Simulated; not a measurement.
# NaBr5AgYCs2, r2SCAN: a self-consistent calculation at fixed positions

Program: an electronic-structure code (development build), plane waves with its own PAW datasets. The cell is a crystal's, with a point defect. It was generated, and needn't be a real material.

## Input

Lengths are in Å, energies in eV and positions fractional. Keys for the starting density, mixing and convergence are left out.

```yaml
crystal:
  lattice:
    - [-0.101372, 5.753603, 5.726921]
    - [5.739012, 0.135566, 5.489983]
    - [5.756307, 5.53396, 0.118271]
  atoms:
    - { symbol: Na, position: [0.517389, 0.497898, 0.494586] }
    - { symbol: Br, position: [0.750213, 0.258186, 0.237011] }
    - { symbol: Br, position: [0.261567, 0.774321, 0.223606] }
    - { symbol: Ag, position: [0.203495, 0.782767, 0.743574] }
    - { symbol: Br, position: [0.747821, 0.251313, 0.737432] }
    - { symbol: Br, position: [0.225382, 0.257406, 0.752809] }
    - { symbol: Br, position: [0.726654, 0.748739, 0.253988] }
    - { symbol: "Y", position: [0.001686, 0.008174, 0.97262] }
    - { symbol: Cs, position: [0.260233, 0.258622, 0.251123] }
    - { symbol: Cs, position: [0.749906, 0.752061, 0.772873] }
kpoints:
  mp_grid: { grid: [3, 3, 3], shift: [0.5, 0.0, 0.5] }
magnetization:
  spin_polarized: false
scf:
  occupations: { method: fermi_dirac }
  lower_state_search: "off"
hamiltonian:
  pseudopotentials: { kind: paw }
  xc: r2scan
basis:
  ecutwfc: 500
```

## Result

- Free energy: -38304.4912 eV per cell, -3830.4491 eV per atom (its zero depends on the PAW datasets)
- Energy extrapolated to zero smearing: -38304.4912 eV per cell
- Valence electrons: 92
- k-points at the start of the run: 14
- Spin: not polarised

Electrons near each atom are the smooth valence density's integral over a sphere (radii in Å: Na 1.40, Br 1.40, Ag 1.40, Y 1.40, Cs 1.40). The spheres may overlap, only waves up to 11 Å⁻¹ are summed, and the values aren't ionic charges.

| Atom | Electrons |
|---|---|
| Na 1 | 8.36 |
| Br 2 | 6.12 |
| Br 3 | 6.12 |
| Ag 4 | 18.09 |
| Br 5 | 6.16 |
| Br 6 | 6.17 |
| Br 7 | 6.14 |
| Y 8 | 8.80 |
| Cs 9 | 6.67 |
| Cs 10 | 6.67 |

Long-wave Fourier components of the smooth valence density, as its integral over the cell times exp(-iG·r), in electrons:

| h k l | d, Å | Re | Im |
|---|---|---|---|
| 1 0 0 | 6.728 | 4.96 | -9.82 |
| 1 1 1 | 6.572 | -2.58 | 12.7 |
| 0 0 1 | 6.378 | 1.75 | 12.5 |
| 0 1 0 | 6.352 | 4.16 | 10.5 |
| 0 1 1 | 5.797 | 3.80 | 5.52 |
| 1 0 1 | 5.567 | 25.0 | 8.39 |
| 1 1 0 | 5.540 | 25.9 | -2.01 |
| 2 1 1 | 4.058 | 24.2 | 1.85 |
| 1 0 -1 | 4.046 | 4.26 | -8.25 |
| 1 -1 0 | 4.043 | 5.70 | -7.07 |
| 1 1 2 | 3.988 | 3.64 | -3.55 |
| 1 2 1 | 3.965 | 3.69 | -1.58 |
| 0 1 -1 | 3.808 | 24.3 | -3.75 |
| 1 -1 -1 | 3.523 | -6.66 | 9.22 |

This state isn't known to be the ground state.
